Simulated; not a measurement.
# Cs2Lu2Cd2Te6, a composed functional: a self-consistent calculation at fixed positions

Program: an electronic-structure code (development build), plane waves with its own PAW datasets. The cell is a slab in vacuum. It was generated, and needn't be a real material.

## Input

Lengths are in Å, energies in eV and positions fractional. Keys for the starting density, mixing and convergence are left out.

```yaml
crystal:
  lattice:
    - [11.419351, 0.0, 0.0]
    - [0.003905, 4.353945, 0.0]
    - [0.0, 0.0, 17.371341]
  atoms:
    - { symbol: Cs, position: [0.254344, 0.15671, 0.057337] }
    - { symbol: Cs, position: [0.753298, 0.671674, 0.072934] }
    - { symbol: Lu, position: [0.486392, 0.739623, 0.298917] }
    - { symbol: Lu, position: [0.993349, 0.661423, 0.305224] }
    - { symbol: Cd, position: [0.249684, 0.219762, 0.343645] }
    - { symbol: Cd, position: [0.7615, 0.195343, 0.258927] }
    - { symbol: Te, position: [0.444393, 0.242083, 0.408126] }
    - { symbol: Te, position: [0.940713, 0.208659, 0.197027] }
    - { symbol: Te, position: [0.503854, 0.177098, 0.167746] }
    - { symbol: Te, position: [0.032931, 0.165069, 0.413448] }
    - { symbol: Te, position: [0.247063, 0.72396, 0.225095] }
    - { symbol: Te, position: [0.740902, 0.670573, 0.35006] }
kpoints:
  mp_grid: { grid: [2, 4, 1], shift: [0.5, 0.5, 0.0] }
magnetization:
  spin_polarized: false
scf:
  occupations: { method: cold, width: 0.1737 }
  lower_state_search: "off"
hamiltonian:
  pseudopotentials: { kind: paw }
  xc: { exchange: rpw86, correlation: pbe }
basis:
  ecutwfc: 420
```

## Result

- Free energy: -99856.5265 eV per cell, -8321.3772 eV per atom (its zero depends on the PAW datasets)
- Energy extrapolated to zero smearing: -99856.5265 eV per cell
- Valence electrons: 204
- k-points at the start of the run: 4
- Spin: not polarised

Electrons near each atom are the smooth valence density's integral over a sphere (radii in Å: Cs 1.40, Lu 1.40, Cd 1.40, Te 1.40). The spheres may overlap, only waves up to 11 Å⁻¹ are summed, and the values aren't ionic charges.

| Atom | Electrons |
|---|---|
| Cs 1 | 6.67 |
| Cs 2 | 6.67 |
| Lu 3 | 22.82 |
| Lu 4 | 22.91 |
| Cd 5 | 18.87 |
| Cd 6 | 19.10 |
| Te 7 | 14.29 |
| Te 8 | 14.47 |
| Te 9 | 14.17 |
| Te 10 | 14.21 |
| Te 11 | 14.21 |
| Te 12 | 14.27 |

Long-wave Fourier components of the smooth valence density, as its integral over the cell times exp(-iG·r), in electrons:

| h k l | d, Å | Re | Im |
|---|---|---|---|
| 0 0 1 | 17.371 | -32.9 | -163 |
| 1 0 0 | 11.419 | 0.34 | -3.59 |
| 1 0 1 | 9.542 | -3.05 | 6.51 |
| 1 0 -1 | 9.542 | -5.41 | 8.07 |
| 0 0 2 | 8.686 | -78.1 | 50.9 |
| 1 0 2 | 6.913 | 6.47 | -4.59 |
| 1 0 -2 | 6.913 | -11.4 | -14.7 |
| 0 0 3 | 5.790 | 45.2 | 14.8 |
| 2 0 0 | 5.710 | 15.4 | 18.4 |
| 2 0 1 | 5.424 | -1.70 | -13.6 |
| 2 0 -1 | 5.424 | -33.9 | 12.7 |
| 1 0 3 | 5.164 | -10.3 | 2.29 |
| 1 0 -3 | 5.164 | 15.3 | -8.46 |
| 2 0 2 | 4.771 | -5.89 | -0.62 |

This state isn't known to be the ground state.
